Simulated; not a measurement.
# Tl8O4, PBE: a self-consistent calculation at fixed positions

Program: an electronic-structure code (development build), plane waves with its own PAW datasets. The cell is a slab in vacuum. It was generated, and needn't be a real material.

## Input

Lengths are in Å, energies in eV and positions fractional. Keys for the starting density, mixing and convergence are left out.

```yaml
crystal:
  lattice:
    - [13.067755, 0.0, 0.0]
    - [0.04543, 3.53134, 0.0]
    - [0.0, 0.0, 21.91610649]
  atoms:
    - { symbol: Tl, position: [0.869975, 0.468376, 0.38784261] }
    - { symbol: Tl, position: [0.790332, 0.977072, 0.51759228] }
    - { symbol: Tl, position: [0.063083, 0.988832, 0.48650053] }
    - { symbol: Tl, position: [0.002893, 0.489031, 0.61215739] }
    - { symbol: Tl, position: [0.327265, 0.978234, 0.43509904] }
    - { symbol: Tl, position: [0.262196, 0.479026, 0.5641909] }
    - { symbol: Tl, position: [0.599865, 0.567007, 0.43366399] }
    - { symbol: Tl, position: [0.541541, 0.078967, 0.57754022] }
    - { symbol: O, position: [0.210302, 0.541978, 0.45500482] }
    - { symbol: O, position: [0.141555, 0.989164, 0.60926571] }
    - { symbol: O, position: [0.736492, 0.007102, 0.41365037] }
    - { symbol: O, position: [0.665038, 0.516868, 0.55383196] }
kpoints:
  mp_grid: { grid: [2, 5, 1], shift: [0.0, 0.0, 0.0] }
magnetization:
  spin_polarized: false
scf:
  occupations: { method: fermi_dirac }
  lower_state_search: "off"
hamiltonian:
  pseudopotentials: { kind: paw }
  xc: pbe
efield:
  axis: 3
  dipole_correction: true
  amplitude: -0.007
basis:
  ecutwfc: 420
```

## Result

- Free energy: -93817.9605 eV per cell, -7818.1634 eV per atom (its zero depends on the PAW datasets)
- Energy extrapolated to zero smearing: -93817.9529 eV per cell
- Valence electrons: 128
- k-points at the start of the run: 6
- Spin: not polarised

Electrons near each atom are the smooth valence density's integral over a sphere (radii in Å: Tl 1.40, O 0.95). The spheres may overlap, only waves up to 11 Å⁻¹ are summed, and the values aren't ionic charges.

| Atom | Electrons |
|---|---|
| Tl 1 | 11.16 |
| Tl 2 | 11.23 |
| Tl 3 | 11.17 |
| Tl 4 | 11.17 |
| Tl 5 | 11.24 |
| Tl 6 | 11.20 |
| Tl 7 | 11.19 |
| Tl 8 | 11.20 |
| O 9 | 5.52 |
| O 10 | 5.44 |
| O 11 | 5.51 |
| O 12 | 5.49 |

Long-wave Fourier components of the smooth valence density, as its integral over the cell times exp(-iG·r), in electrons:

| h k l | d, Å | Re | Im |
|---|---|---|---|
| 0 0 1 | 21.916 | -113 | 2.14 |
| 1 0 0 | 13.067 | 8.38 | 3.81 |
| 1 0 1 | 11.223 | 3.47 | 0.82 |
| 1 0 -1 | 11.223 | -14.3 | -6.21 |
| 0 0 2 | 10.958 | 73.6 | -2.75 |
| 1 0 2 | 8.396 | -13.4 | -4.82 |
| 1 0 -2 | 8.396 | 11.3 | 5.05 |
| 0 0 3 | 7.305 | -26.7 | 1.23 |
| 2 0 0 | 6.533 | -10.5 | -11.4 |
| 1 0 3 | 6.377 | 13.6 | 5.58 |
| 1 0 -3 | 6.377 | -2.70 | -1.25 |
| 2 0 1 | 6.261 | 22.6 | 21.0 |
| 2 0 -1 | 6.261 | 0.14 | 1.78 |
| 2 0 2 | 5.612 | -29.7 | -25.1 |

This state isn't known to be the ground state.
